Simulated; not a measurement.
# Te2Pb2, a composed functional: a self-consistent calculation at fixed positions

Program: an electronic-structure code (development build), plane waves with its own PAW datasets. The cell is strained, with displaced atoms. It was generated, and needn't be a real material.

## Input

Lengths are in Å, energies in eV and positions fractional. Keys for the starting density, mixing and convergence are left out.

```yaml
crystal:
  lattice:
    - [-3.247913, 6.761411, 3.617661]
    - [3.10576, 0.090065, 3.295378]
    - [3.152608, 3.311445, 0.043217]
  atoms:
    - { symbol: Te, position: [0.280155, 0.80532, 0.416716] }
    - { symbol: Te, position: [0.758931, 0.209642, 0.515606] }
    - { symbol: Pb, position: [0.018177, 0.041771, 0.937495] }
    - { symbol: Pb, position: [0.503574, 0.528864, 0.073003] }
kpoints:
  mp_grid: { grid: [3, 5, 5], shift: [0.0, 0.0, 0.0] }
magnetization:
  spin_polarized: false
scf:
  occupations: { method: gaussian, width: 0.2393 }
  lower_state_search: "off"
hamiltonian:
  pseudopotentials: { kind: paw }
  xc:
    exchange: { pbe: { weight: 1.0, kappa: 0.86, mu: 0.1518 } }
    correlation: { pbe: { weight: 1.0, beta: 0.0527 } }
basis:
  ecutwfc: 420
```

## Result

- Free energy: -37452.9666 eV per cell, -9363.2416 eV per atom (its zero depends on the PAW datasets)
- Energy extrapolated to zero smearing: -37452.9654 eV per cell
- Valence electrons: 60
- k-points at the start of the run: 38
- Spin: not polarised

Electrons near each atom are the smooth valence density's integral over a sphere (radii in Å: Te 1.40, Pb 1.40). The spheres may overlap, only waves up to 11 Å⁻¹ are summed, and the values aren't ionic charges.

| Atom | Electrons |
|---|---|
| Te 1 | 14.16 |
| Te 2 | 14.07 |
| Pb 3 | 11.84 |
| Pb 4 | 11.97 |

Long-wave Fourier components of the smooth valence density, as its integral over the cell times exp(-iG·r), in electrons:

| h k l | d, Å | Re | Im |
|---|---|---|---|
| 1 0 0 | 7.828 | -2.03 | -0.87 |
| 1 0 1 | 3.930 | -4.86 | 6.35 |
| 2 0 0 | 3.914 | -3.66 | 2.98 |
| 0 1 0 | 3.911 | 6.57 | -1.05 |
| 0 1 1 | 3.828 | 1.94 | 6.62 |
| 1 1 1 | 3.801 | -6.06 | -6.44 |
| 0 0 1 | 3.745 | -4.25 | -5.01 |
| 1 -1 0 | 3.672 | -3.69 | 4.32 |
| 1 1 0 | 3.348 | 34.7 | -7.94 |
| 2 0 1 | 3.319 | 35.3 | -3.30 |
| 1 -1 -1 | 3.163 | 32.7 | -3.00 |
| 2 1 1 | 3.119 | 4.05 | 3.96 |
| 1 0 -1 | 3.008 | 6.27 | -9.06 |
| 2 -1 0 | 2.942 | -2.95 | -0.10 |

This state isn't known to be the ground state.
